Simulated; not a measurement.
# SrBi, PBE: a self-consistent calculation at fixed positions

Program: an electronic-structure code (development build), plane waves with its own PAW datasets. The cell is a known structure type with other elements put in, then strained and with its atoms displaced. It was generated, and needn't be a real material.

## Input

Lengths are in Å, energies in eV and positions fractional. Keys for the starting density, mixing and convergence are left out.

```yaml
crystal:
  lattice:
    - [4.182554, 0.005348, 0.007714]
    - [0.005348, 4.190708, 0.006897]
    - [0.007714, 0.006897, 4.197002]
  atoms:
    - { symbol: Sr, position: [0.047539, 0.03895, 0.988339] }
    - { symbol: Bi, position: [0.514877, 0.479883, 0.525194] }
kpoints:
  mp_grid: { grid: [4, 4, 4], shift: [0.5, 0.0, 0.5] }
magnetization:
  spin_polarized: false
scf:
  occupations: { method: fermi_dirac }
  lower_state_search: "off"
hamiltonian:
  pseudopotentials: { kind: paw }
  xc: pbe
basis:
  ecutwfc: 420
```

## Result

- Free energy: -15942.1231 eV per cell, -7971.0615 eV per atom (its zero depends on the PAW datasets)
- Energy extrapolated to zero smearing: -15942.0916 eV per cell
- Valence electrons: 25
- k-points at the start of the run: 32
- Spin: not polarised

Electrons near each atom are the smooth valence density's integral over a sphere (radii in Å: Sr 1.40, Bi 1.40). The spheres may overlap, only waves up to 11 Å⁻¹ are summed, and the values aren't ionic charges.

| Atom | Electrons |
|---|---|
| Sr 1 | 8.01 |
| Bi 2 | 12.87 |

Long-wave Fourier components of the smooth valence density, as its integral over the cell times exp(-iG·r), in electrons:

| h k l | d, Å | Re | Im |
|---|---|---|---|
| 0 0 1 | 4.197 | -4.17 | 2.14 |
| 0 1 0 | 4.191 | -4.42 | -2.89 |
| 1 0 0 | 4.183 | -4.52 | -0.87 |
| 0 1 1 | 2.970 | 12.3 | -1.02 |
| 1 0 1 | 2.968 | 11.9 | -2.95 |
| 1 1 0 | 2.964 | 11.6 | -2.09 |
| 0 1 -1 | 2.961 | 11.7 | 0.76 |
| 1 0 -1 | 2.957 | 11.9 | -1.14 |
| 1 -1 0 | 2.957 | 12.1 | -1.93 |
| 1 1 1 | 2.427 | -2.78 | -0.83 |
| 1 -1 1 | 2.417 | -2.02 | 2.24 |
| 1 -1 -1 | 2.417 | -2.45 | -0.07 |
| 1 1 -1 | 2.416 | -2.94 | -3.12 |
| 0 0 2 | 2.099 | 7.02 | -1.09 |

This state isn't known to be the ground state.
